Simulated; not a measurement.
# Y3Se3Ni3, r2SCAN: a self-consistent calculation at fixed positions

Program: an electronic-structure code (development build), plane waves with its own PAW datasets. The cell is a known structure type with other elements put in, at an estimated volume. It was generated, and needn't be a real material.

## Input

Lengths are in Å, energies in eV and positions fractional. Keys for the starting density, mixing and convergence are left out.

```yaml
crystal:
  lattice:
    - [7.149179, 0.0, 0.0]
    - [-3.574589, 6.191371, 0.0]
    - [0.0, 0.0, 4.276769]
  atoms:
    - { symbol: "Y", position: [0.57754, 0.0, 0.5] }
    - { symbol: "Y", position: [0.42246, 0.42246, 0.5] }
    - { symbol: "Y", position: [0.0, 0.57754, 0.5] }
    - { symbol: Se, position: [0.24041, 0.0, 0.0] }
    - { symbol: Se, position: [0.75959, 0.75959, 0.0] }
    - { symbol: Se, position: [0.0, 0.24041, 0.0] }
    - { symbol: Ni, position: [0.3333, 0.6667, 0.0] }
    - { symbol: Ni, position: [0.6667, 0.3333, 0.0] }
    - { symbol: Ni, position: [0.0, 0.0, 0.5] }
kpoints:
  mp_grid: { grid: [3, 3, 4], shift: [0.0, 0.0, 0.0] }
magnetization:
  spin_polarized: false
scf:
  occupations: { method: fermi_dirac }
  lower_state_search: "off"
hamiltonian:
  pseudopotentials: { kind: paw }
  xc: r2scan
total_charge: -1
basis:
  ecutwfc: 500
```

## Result

- Free energy: -45542.4911 eV per cell, -5060.2768 eV per atom (its zero depends on the PAW datasets)
- Energy extrapolated to zero smearing: -45542.3838 eV per cell
- Valence electrons: 136
- k-points at the start of the run: 12
- Spin: not polarised

Electrons near each atom are the smooth valence density's integral over a sphere (radii in Å: Y 1.40, Se 1.40, Ni 1.38). The spheres may overlap, only waves up to 11 Å⁻¹ are summed, and the values aren't ionic charges.

| Atom | Electrons |
|---|---|
| Y 1 | 8.83 |
| Y 2 | 8.82 |
| Y 3 | 8.83 |
| Se 4 | 15.02 |
| Se 5 | 15.02 |
| Se 6 | 15.02 |
| Ni 7 | 17.50 |
| Ni 8 | 17.50 |
| Ni 9 | 17.47 |

Long-wave Fourier components of the smooth valence density, as its integral over the cell times exp(-iG·r), in electrons:

| h k l | d, Å | Re | Im |
|---|---|---|---|
| 0 1 0 | 6.191 | 9.24 | 0.00 |
| 1 0 0 | 6.191 | 9.24 | 0.00 |
| 1 -1 0 | 6.191 | 9.22 | 0.00 |
| 0 0 1 | 4.277 | 32.9 | 0.00 |
| 1 1 0 | 3.575 | 26.5 | -11.6 |
| 1 -2 0 | 3.575 | 26.5 | -11.6 |
| 2 -1 0 | 3.575 | 26.5 | 11.6 |
| 0 1 1 | 3.519 | -11.1 | 0.00 |
| 0 1 -1 | 3.519 | -11.1 | 0.00 |
| 1 0 1 | 3.519 | -11.1 | 0.00 |
| 1 0 -1 | 3.519 | -11.1 | 0.00 |
| 1 -1 1 | 3.519 | -11.1 | 0.00 |
| 1 -1 -1 | 3.519 | -11.1 | 0.00 |
| 0 2 0 | 3.096 | 0.36 | 0.00 |

This state isn't known to be the ground state.
